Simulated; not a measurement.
# In4S6, r2SCAN: a self-consistent calculation at fixed positions

Program: an electronic-structure code (development build), plane waves with its own PAW datasets. The cell is strained, with displaced atoms. It was generated, and needn't be a real material.

## Input

Lengths are in Å, energies in eV and positions fractional. Keys for the starting density, mixing and convergence are left out.

```yaml
crystal:
  lattice:
    - [6.403755, -0.018363, -0.027975]
    - [-3.217781, 5.602458, 0.079197]
    - [-3.23215, 1.940822, 5.830483]
  atoms:
    - { symbol: In, position: [0.352557, 0.649465, 0.049938] }
    - { symbol: In, position: [0.14657, 0.862825, 0.437431] }
    - { symbol: In, position: [0.635952, 0.353529, 0.899984] }
    - { symbol: In, position: [0.855593, 0.143451, 0.579361] }
    - { symbol: S, position: [0.543947, 0.756142, 0.727863] }
    - { symbol: S, position: [0.247742, 0.058209, 0.760367] }
    - { symbol: S, position: [0.93921, 0.446968, 0.752337] }
    - { symbol: S, position: [0.420348, 0.241054, 0.253193] }
    - { symbol: S, position: [0.716944, 0.945174, 0.231821] }
    - { symbol: S, position: [0.065889, 0.554325, 0.25626] }
kpoints:
  mp_grid: { grid: [4, 4, 3], shift: [0.5, 0.5, 0.0] }
magnetization:
  spin_polarized: false
scf:
  occupations: { method: fermi_dirac }
  lower_state_search: "off"
hamiltonian:
  pseudopotentials: { kind: paw }
  xc: r2scan
basis:
  ecutwfc: 500
```

## Result

- Free energy: -27888.3189 eV per cell, -2788.8319 eV per atom (its zero depends on the PAW datasets)
- Energy extrapolated to zero smearing: -27888.3189 eV per cell
- Valence electrons: 88
- k-points at the start of the run: 24
- Spin: not polarised

Electrons near each atom are the smooth valence density's integral over a sphere (radii in Å: In 1.40, S 1.32). The spheres may overlap, only waves up to 11 Å⁻¹ are summed, and the values aren't ionic charges.

| Atom | Electrons |
|---|---|
| In 1 | 11.54 |
| In 2 | 11.49 |
| In 3 | 11.58 |
| In 4 | 11.48 |
| S 5 | 5.49 |
| S 6 | 5.53 |
| S 7 | 5.54 |
| S 8 | 5.47 |
| S 9 | 5.43 |
| S 10 | 5.38 |

Long-wave Fourier components of the smooth valence density, as the integral over the cell of the density times exp(-iG·r), in electrons:

| h k l | d, Å | Re | Im |
|---|---|---|---|
| 0 0 1 | 5.793 | -0.46 | 3.84 |
| 1 -1 -1 | 5.334 | -1.42 | 1.91 |
| 1 0 0 | 5.288 | -1.27 | -1.80 |
| 0 1 0 | 5.288 | 1.18 | -0.20 |
| 0 1 1 | 4.753 | -10.1 | -0.75 |
| 1 0 -1 | 4.665 | -9.65 | -0.18 |
| 1 -1 0 | 4.650 | -12.8 | 0.38 |
| 1 -1 -2 | 3.458 | -29.2 | 2.50 |
| 1 0 1 | 3.427 | -27.9 | -1.36 |
| 0 1 -1 | 3.393 | -26.9 | 1.66 |
| 1 -2 -1 | 3.230 | 23.2 | -0.88 |
| 1 1 0 | 3.214 | 22.1 | -0.50 |
| 2 -1 -1 | 3.202 | 23.5 | -1.19 |
| 0 1 2 | 2.983 | 2.23 | 1.30 |

This state isn't known to be the ground state.
